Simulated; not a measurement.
# O8Cl4Cd4Bi4, LDA: a self-consistent calculation at fixed positions

Program: an electronic-structure code (development build), plane waves with its own PAW datasets. The cell is strained, with displaced atoms. It was generated, and needn't be a real material.

## Input

Lengths are in Å, energies in eV and positions fractional. Keys for the starting density, mixing and convergence are left out.

```yaml
crystal:
  lattice:
    - [7.519881, -0.01815, -0.043319]
    - [-0.019804, 8.29261, -0.069907]
    - [-1.234115, -0.047233, 5.888468]
  atoms:
    - { symbol: O, position: [0.864711, 0.122016, 0.514656] }
    - { symbol: O, position: [0.863007, 0.628706, 0.509637] }
    - { symbol: O, position: [0.13396, 0.376966, 0.482344] }
    - { symbol: O, position: [0.137185, 0.873655, 0.489617] }
    - { symbol: O, position: [0.401014, 0.12963, 0.562308] }
    - { symbol: O, position: [0.404937, 0.626094, 0.550272] }
    - { symbol: O, position: [0.594406, 0.373654, 0.44543] }
    - { symbol: O, position: [0.596849, 0.873862, 0.439357] }
    - { symbol: Cl, position: [0.824593, 0.379191, 0.038131] }
    - { symbol: Cl, position: [0.824207, 0.871429, 0.038775] }
    - { symbol: Cl, position: [0.187503, 0.124575, 0.968635] }
    - { symbol: Cl, position: [0.188009, 0.619717, 0.96497] }
    - { symbol: Cd, position: [0.91474, 0.366997, 0.662933] }
    - { symbol: Cd, position: [0.913355, 0.878204, 0.66753] }
    - { symbol: Cd, position: [0.090479, 0.12852, 0.332233] }
    - { symbol: Cd, position: [0.090486, 0.624768, 0.332989] }
    - { symbol: Bi, position: [0.595441, 0.126621, 0.309116] }
    - { symbol: Bi, position: [0.592612, 0.62637, 0.307336] }
    - { symbol: Bi, position: [0.407824, 0.380799, 0.676971] }
    - { symbol: Bi, position: [0.410214, 0.871255, 0.69225] }
kpoints:
  mp_grid: { grid: [3, 2, 3], shift: [0.5, 0.0, 0.5] }
magnetization:
  spin_polarized: false
scf:
  occupations: { method: fermi_dirac, width: 0.0121 }
  lower_state_search: "off"
hamiltonian:
  pseudopotentials: { kind: paw }
  xc: lda
basis:
  ecutwfc: 420
```

## Result

- Free energy: -89436.6684 eV per cell, -4471.8334 eV per atom (its zero depends on the PAW datasets)
- Energy extrapolated to zero smearing: -89436.6684 eV per cell
- Valence electrons: 216
- k-points at the start of the run: 10
- Spin: not polarised

Electrons near each atom are the smooth valence density's integral over a sphere (radii in Å: O 0.95, Cl 1.28, Cd 1.40, Bi 1.40). The spheres may overlap, only waves up to 11 Å⁻¹ are summed, and the values aren't ionic charges.

| Atom | Electrons |
|---|---|
| O 1 | 5.63 |
| O 2 | 5.61 |
| O 3 | 5.64 |
| O 4 | 5.61 |
| O 5 | 5.63 |
| O 6 | 5.68 |
| O 7 | 5.67 |
| O 8 | 5.65 |
| Cl 9 | 6.18 |
| Cl 10 | 6.18 |
| Cl 11 | 6.19 |
| Cl 12 | 6.18 |
| Cd 13 | 18.75 |
| Cd 14 | 18.77 |
| Cd 15 | 18.75 |
| Cd 16 | 18.76 |
| Bi 17 | 12.80 |
| Bi 18 | 12.83 |
| Bi 19 | 12.90 |
| Bi 20 | 12.79 |

Long-wave Fourier components of the smooth valence density, as its integral over the cell times exp(-iG·r), in electrons:

| h k l | d, Å | Re | Im |
|---|---|---|---|
| 0 1 0 | 8.292 | -0.32 | -0.42 |
| 1 0 0 | 7.351 | 25.8 | -0.94 |
| 0 0 1 | 5.881 | -74.4 | -1.27 |
| 1 -1 0 | 5.523 | 0.98 | 2.68 |
| 1 1 0 | 5.478 | 0.90 | -0.16 |
| 1 0 -1 | 5.152 | -2.90 | 0.19 |
| 0 1 -1 | 4.836 | 0.74 | -0.17 |
| 0 1 1 | 4.759 | 0.65 | 2.53 |
| 1 1 -1 | 4.394 | -1.28 | -2.43 |
| 1 -1 -1 | 4.359 | 0.01 | -1.37 |
| 1 0 1 | 4.182 | -5.28 | 0.25 |
| 0 2 0 | 4.146 | -1.85 | -0.10 |
| 1 -1 1 | 3.759 | -1.36 | -0.82 |
| 1 1 1 | 3.709 | -0.97 | 0.85 |

This state isn't known to be the ground state.
